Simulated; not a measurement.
# O2CrLi, r2SCAN0: a self-consistent calculation at fixed positions

Program: an electronic-structure code (development build), plane waves with its own PAW datasets. The cell is a known structure type with other elements put in, at an estimated volume. It was generated, and needn't be a real material.

## Input

Lengths are in Å, energies in eV and positions fractional. Keys for the starting density, mixing and convergence are left out.

```yaml
crystal:
  lattice:
    - [2.780251, 0.0, 0.0]
    - [-1.390125, 0.802589, 4.604943]
    - [1.390125, -2.407768, 0.0]
  atoms:
    - { symbol: O, position: [0.2417, 0.7251, 0.2417] }
    - { symbol: O, position: [0.7583, 0.2749, 0.7583] }
    - { symbol: Cr, position: [0.5, 0.5, 0.5], spin: 3.0 }
    - { symbol: Li, position: [0.0, 0.0, 0.0] }
kpoints:
  mp_grid: { grid: [5, 2, 5], shift: [0, 0, 0] }
magnetization:
  spin_polarized: true
scf:
  occupations: { method: fermi_dirac, width: 0.0843 }
hamiltonian:
  pseudopotentials: { kind: paw }
  xc: r2scan0
basis:
  ecutwfc: 500
```

## Result

The hybrid ran on the mesh above. Its free energy and density were then corrected to a 7×4×7 mesh, by adding the change that an r2SCAN run showed between the two meshes.

- Free energy: -4727.1168 eV per cell, -1181.7792 eV per atom (its zero depends on the PAW datasets)
- Valence electrons: 29
- k-points at the start of the run: 18
- Spin: collinear
- Total spin moment of the cell: about 3.0 μB

Electrons near each atom are the smooth valence density's integral over a sphere (radii in Å: O 0.95, Cr 1.40, Li 1.40). The spheres may overlap, only waves up to 11 Å⁻¹ are summed, and the values aren't ionic charges. The spin moments are the program's own, from other spheres that don't overlap.

| Atom | Electrons | Spin moment, μB |
|---|---|---|
| O 1 | 5.94 | 0.07 |
| O 2 | 5.94 | 0.07 |
| Cr 3 | 14.97 | 2.38 |
| Li 4 | 3.80 | 0.00 |

Long-wave Fourier components of the smooth valence density, as its integral over the cell times exp(-iG·r), in electrons:

| h k l | d, Å | Re | Im |
|---|---|---|---|
| 0 1 0 | 4.605 | -10.8 | 0.00 |
| 1 -1 1 | 2.372 | -5.77 | 0.00 |
| 1 0 0 | 2.372 | -5.77 | 0.00 |
| 0 0 1 | 2.372 | -5.77 | 0.00 |
| 0 2 0 | 2.303 | 2.31 | 0.00 |
| 1 -1 0 | 2.274 | 1.95 | 0.00 |
| 0 1 -1 | 2.274 | 1.95 | 0.00 |
| 1 0 1 | 2.274 | 1.95 | 0.00 |
| 1 -2 1 | 1.975 | 14.0 | 0.00 |
| 0 1 1 | 1.975 | 14.0 | 0.00 |
| 1 1 0 | 1.975 | 14.0 | 0.00 |
| 1 -2 0 | 1.815 | -3.15 | 0.00 |
| 0 2 -1 | 1.815 | -3.15 | 0.00 |
| 1 1 1 | 1.815 | -3.15 | 0.00 |

This state isn't known to be the ground state. A hybrid can settle in a wrong state on a partly filled d or f shell, so these values are doubtful.
